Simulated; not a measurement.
# C2Rb2Pd, LDA with spin-orbit coupling: a self-consistent calculation at fixed positions

Program: an electronic-structure code (development build), plane waves with its own PAW datasets. The cell is strained, with displaced atoms. It was generated, and needn't be a real material.

## Input

Lengths are in Å, energies in eV and positions fractional. Keys for the starting density, mixing and convergence are left out.

```yaml
crystal:
  lattice:
    - [2.712162, 4.704671, -0.043684]
    - [-2.697378, 4.696136, 0.019318]
    - [-0.062187, -0.013886, 5.269669]
  atoms:
    - { symbol: C, position: [0.998248, 0.008297, 0.388026] }
    - { symbol: C, position: [0.968502, 0.019303, 0.607341] }
    - { symbol: Rb, position: [0.313684, 0.371311, 0.272647] }
    - { symbol: Rb, position: [0.6524, 0.665708, 0.731069] }
    - { symbol: Pd, position: [0.004381, 0.984961, 0.997054] }
kpoints:
  mp_grid: { grid: [4, 4, 4], shift: [0.0, 0.0, 0.0] }
magnetization:
  noncollinear: true
  spin_orbit: true
scf:
  occupations: { method: gaussian, width: 0.136 }
hamiltonian:
  pseudopotentials: { kind: paw_fr }
  xc: lda
basis:
  ecutwfc: 420
```

## Result

- Free energy: -13673.9895 eV per cell, -2734.7979 eV per atom (its zero depends on the PAW datasets)
- Energy extrapolated to zero smearing: -13673.9895 eV per cell
- Valence electrons: 44
- k-points at the start of the run: 36
- Spin: spinor wavefunctions, with every site's spin moment under 0.01 μB

Electrons near each atom are the smooth valence density's integral over a sphere (radii in Å: C 1.06, Rb 1.40, Pd 1.40). The spheres may overlap, only waves up to 11 Å⁻¹ are summed, and the values aren't ionic charges.

| Atom | Electrons |
|---|---|
| C 1 | 4.47 |
| C 2 | 4.47 |
| Rb 3 | 7.45 |
| Rb 4 | 7.45 |
| Pd 5 | 17.45 |

Long-wave Fourier components of the smooth valence density, as its integral over the cell times exp(-iG·r), in electrons:

| h k l | d, Å | Re | Im |
|---|---|---|---|
| 0 0 1 | 5.269 | 8.57 | 0.23 |
| 1 1 0 | 4.700 | 16.5 | 1.18 |
| 1 0 0 | 4.694 | 15.6 | -0.37 |
| 0 1 0 | 4.682 | 14.1 | 1.72 |
| 1 0 -1 | 3.545 | 18.5 | 0.14 |
| 0 1 1 | 3.531 | 1.74 | 2.69 |
| 1 1 -1 | 3.516 | 0.45 | 0.60 |
| 1 1 1 | 3.498 | 18.1 | 0.77 |
| 0 1 -1 | 3.469 | 17.1 | 0.54 |
| 1 0 1 | 3.466 | 0.54 | -1.40 |
| 2 1 0 | 2.715 | 21.8 | 1.61 |
| 1 2 0 | 2.708 | 21.5 | 0.55 |
| 1 -1 0 | 2.704 | 21.4 | 1.04 |
| 0 0 2 | 2.634 | 4.57 | 0.56 |

This state isn't known to be the ground state.
